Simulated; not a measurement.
# Sb2O8Li6, a composed functional: a self-consistent calculation at fixed positions

Program: an electronic-structure code (development build), plane waves with its own PAW datasets. The cell is strained, with displaced atoms. It was generated, and needn't be a real material.

## Input

Lengths are in Å, energies in eV and positions fractional. Keys for the starting density, mixing and convergence are left out.

```yaml
crystal:
  lattice:
    - [5.178654, -0.017597, -0.024655]
    - [-0.020791, 6.089597, -0.024274]
    - [-1.691836, -0.01371, 4.885408]
  atoms:
    - { symbol: Sb, position: [0.000925, 0.153945, 0.277894] }
    - { symbol: Sb, position: [0.003004, 0.849994, 0.73508] }
    - { symbol: O, position: [0.22711, 0.109727, 0.003113] }
    - { symbol: O, position: [0.789421, 0.086433, 0.507999] }
    - { symbol: O, position: [0.77046, 0.912253, 0.014889] }
    - { symbol: O, position: [0.221314, 0.891943, 0.498428] }
    - { symbol: O, position: [0.762744, 0.354936, 0.030806] }
    - { symbol: O, position: [0.244337, 0.356464, 0.466153] }
    - { symbol: O, position: [0.248902, 0.646525, 0.982719] }
    - { symbol: O, position: [0.768355, 0.645445, 0.50697] }
    - { symbol: Li, position: [0.997989, 0.614443, 0.252466] }
    - { symbol: Li, position: [0.003396, 0.392149, 0.759788] }
    - { symbol: Li, position: [0.488774, 0.157964, 0.752231] }
    - { symbol: Li, position: [0.509224, 0.834986, 0.244147] }
    - { symbol: Li, position: [0.484593, 0.432774, 0.233511] }
    - { symbol: Li, position: [0.509033, 0.555004, 0.746888] }
kpoints:
  mp_grid: { grid: [4, 3, 4], shift: [0.0, 0.5, 0.5] }
magnetization:
  spin_polarized: false
scf:
  occupations: { method: gaussian, width: 0.0669 }
  lower_state_search: "off"
hamiltonian:
  pseudopotentials: { kind: paw }
  xc: { exchange: r2scan, correlation: pbe }
basis:
  ecutwfc: 500
```

## Result

- Free energy: -18788.4334 eV per cell, -1174.2771 eV per atom (its zero depends on the PAW datasets)
- Energy extrapolated to zero smearing: -18788.4334 eV per cell
- Valence electrons: 96
- k-points at the start of the run: 24
- Spin: not polarised

Electrons near each atom are the smooth valence density's integral over a sphere (radii in Å: Sb 1.40, O 0.95, Li 1.40). The spheres may overlap, only waves up to 11 Å⁻¹ are summed, and the values aren't ionic charges.

| Atom | Electrons |
|---|---|
| Sb 1 | 14.25 |
| Sb 2 | 14.05 |
| O 3 | 5.73 |
| O 4 | 5.89 |
| O 5 | 5.73 |
| O 6 | 5.84 |
| O 7 | 5.83 |
| O 8 | 5.91 |
| O 9 | 5.81 |
| O 10 | 5.86 |
| Li 11 | 3.33 |
| Li 12 | 3.17 |
| Li 13 | 3.25 |
| Li 14 | 3.48 |
| Li 15 | 3.28 |
| Li 16 | 3.10 |

Long-wave Fourier components of the smooth valence density, as the integral over the cell of the density times exp(-iG·r), in electrons:

| h k l | d, Å | Re | Im |
|---|---|---|---|
| 0 1 0 | 6.089 | 13.3 | -0.13 |
| 1 0 0 | 4.885 | 23.7 | -0.56 |
| 0 0 1 | 4.877 | -2.51 | -1.70 |
| 1 0 -1 | 4.222 | -4.76 | -0.06 |
| 1 -1 0 | 3.828 | 12.8 | 0.85 |
| 0 1 -1 | 3.822 | 11.9 | -1.47 |
| 1 1 0 | 3.794 | 11.9 | 0.56 |
| 0 1 1 | 3.792 | -15.3 | 0.02 |
| 1 -1 -1 | 3.471 | -21.6 | 0.89 |
| 1 1 -1 | 3.468 | 17.0 | -1.10 |
| 0 2 0 | 3.045 | -2.73 | 0.32 |
| 1 0 1 | 2.991 | -3.08 | -0.09 |
| 1 -1 1 | 2.696 | 7.30 | -0.45 |
| 1 1 1 | 2.674 | -9.79 | 1.04 |

This state isn't known to be the ground state.
